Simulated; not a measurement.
# Si2Dy, PBE +U: a self-consistent calculation at fixed positions

Program: an electronic-structure code (development build), plane waves with its own PAW datasets. The cell is a known structure type with other elements put in, then strained and with its atoms displaced. It was generated, and needn't be a real material.

## Input

Lengths are in Å, energies in eV and positions fractional. Keys for the starting density, mixing and convergence are left out.

```yaml
crystal:
  lattice:
    - [0.011822, 3.258275, 3.237155]
    - [3.27374, -0.002447, 3.251423]
    - [3.276419, 3.275223, -0.005126]
  atoms:
    - { symbol: Si, position: [0.521839, 0.498671, 0.477196] }
    - { symbol: Dy, position: [0.960316, 0.006567, 0.031457] }
    - { symbol: Si, position: [0.217239, 0.275683, 0.237843] }
kpoints:
  mp_grid: { grid: [5, 5, 5], shift: [0.5, 0.5, 0.5] }
magnetization:
  spin_polarized: false
scf:
  occupations: { method: fermi_dirac, width: 0.0923 }
hamiltonian:
  pseudopotentials: { kind: paw }
  xc: pbe
  hubbard:
    projectors: all-electron-ortho-atomic
    sites: [{ species: Dy, l: f, u_eff: 5.72 }]
basis:
  ecutwfc: 420
```

## Result

- Free energy: -11871.4050 eV per cell, -3957.1350 eV per atom (its zero depends on the PAW datasets)
- Energy extrapolated to zero smearing: -11871.3774 eV per cell
- Valence electrons: 28
- k-points at the start of the run: 63
- Spin: not polarised

Electrons near each atom are the smooth valence density's integral over a sphere (radii in Å: Si 1.40, Dy 1.40). The spheres may overlap, only waves up to 11 Å⁻¹ are summed, and the values aren't ionic charges.

| Atom | Electrons |
|---|---|
| Si 1 | 3.04 |
| Dy 2 | 18.04 |
| Si 3 | 3.26 |

Eigenvalues of the Hubbard occupation matrices (for one spin):

- Dy 2 4f: 0.00 0.00 0.96 0.98 0.99 0.99 0.99

Long-wave Fourier components of the smooth valence density, as the integral over the cell of the density times exp(-iG·r), in electrons:

| h k l | d, Å | Re | Im |
|---|---|---|---|
| 0 0 1 | 3.775 | 12.8 | -4.92 |
| 0 1 0 | 3.771 | 12.6 | -2.36 |
| 1 1 1 | 3.767 | 12.6 | 1.87 |
| 1 0 0 | 3.749 | 12.7 | 2.17 |
| 0 1 1 | 3.269 | 13.0 | -2.87 |
| 1 0 1 | 3.268 | 13.5 | 0.30 |
| 1 1 0 | 3.247 | 13.1 | 2.55 |
| 1 1 2 | 2.316 | 10.7 | -1.81 |
| 0 1 -1 | 2.310 | 10.7 | 1.48 |
| 1 2 1 | 2.307 | 10.7 | -0.32 |
| 1 -1 0 | 2.306 | 10.4 | 2.99 |
| 1 0 -1 | 2.300 | 9.81 | 4.38 |
| 2 1 1 | 2.296 | 10.4 | 2.66 |
| 1 0 2 | 1.975 | 8.56 | -1.30 |

This state isn't known to be the ground state. Spin polarisation was switched off, and a magnetic state may lie much lower.
